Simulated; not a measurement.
# TiYS2, revPBE: a self-consistent calculation at fixed positions

Program: an electronic-structure code (development build), plane waves with its own PAW datasets. The cell is a known structure type with other elements put in, at an estimated volume. It was generated, and needn't be a real material.

## Input

Lengths are in Å, energies in eV and positions fractional. Keys for the starting density, mixing and convergence are left out.

```yaml
crystal:
  lattice:
    - [1.754451, 3.038796, 0.0]
    - [-1.754451, 3.038796, 0.0]
    - [-1.754451, 1.012928, 6.938905]
  atoms:
    - { symbol: Ti, position: [0.0, 0.0, 0.0] }
    - { symbol: "Y", position: [0.5, 0.0, 0.5] }
    - { symbol: S, position: [0.274, 0.452, 0.822] }
    - { symbol: S, position: [0.726, 0.548, 0.178] }
kpoints:
  mp_grid: { grid: [6, 6, 3], shift: [0.0, 0.5, 0.0] }
magnetization:
  spin_polarized: false
scf:
  occupations: { method: fermi_dirac }
  lower_state_search: "off"
hamiltonian:
  pseudopotentials: { kind: paw }
  xc: revpbe
basis:
  ecutwfc: 420
```

## Result

- Free energy: -8170.3937 eV per cell, -2042.5984 eV per atom (its zero depends on the PAW datasets)
- Energy extrapolated to zero smearing: -8170.3451 eV per cell
- Valence electrons: 35
- k-points at the start of the run: 33
- Spin: not polarised

Electrons near each atom are the smooth valence density's integral over a sphere (radii in Å: Ti 1.40, Y 1.40, S 1.32). The spheres may overlap, only waves up to 11 Å⁻¹ are summed, and the values aren't ionic charges.

| Atom | Electrons |
|---|---|
| Ti 1 | 11.37 |
| Y 2 | 8.86 |
| S 3 | 5.60 |
| S 4 | 5.60 |

Long-wave Fourier components of the smooth valence density, as its integral over the cell times exp(-iG·r), in electrons:

| h k l | d, Å | Re | Im |
|---|---|---|---|
| 0 0 1 | 6.939 | 5.97 | 0.00 |
| 0 0 2 | 3.470 | 10.2 | 0.00 |
| 0 1 1 | 3.007 | 1.37 | 0.00 |
| 1 0 0 | 3.007 | 1.37 | 0.00 |
| 1 1 0 | 3.007 | 1.37 | 0.00 |
| 1 1 1 | 2.917 | 7.33 | 0.00 |
| 0 1 0 | 2.917 | 7.33 | 0.00 |
| 1 0 -1 | 2.917 | 7.33 | 0.00 |
| 0 1 2 | 2.624 | 14.2 | 0.00 |
| 1 0 1 | 2.624 | 14.2 | 0.00 |
| 1 1 -1 | 2.624 | 14.2 | 0.00 |
| 0 1 -1 | 2.454 | -0.30 | 0.00 |
| 1 1 2 | 2.454 | -0.29 | 0.00 |
| 1 0 -2 | 2.454 | -0.29 | 0.00 |

This state isn't known to be the ground state.
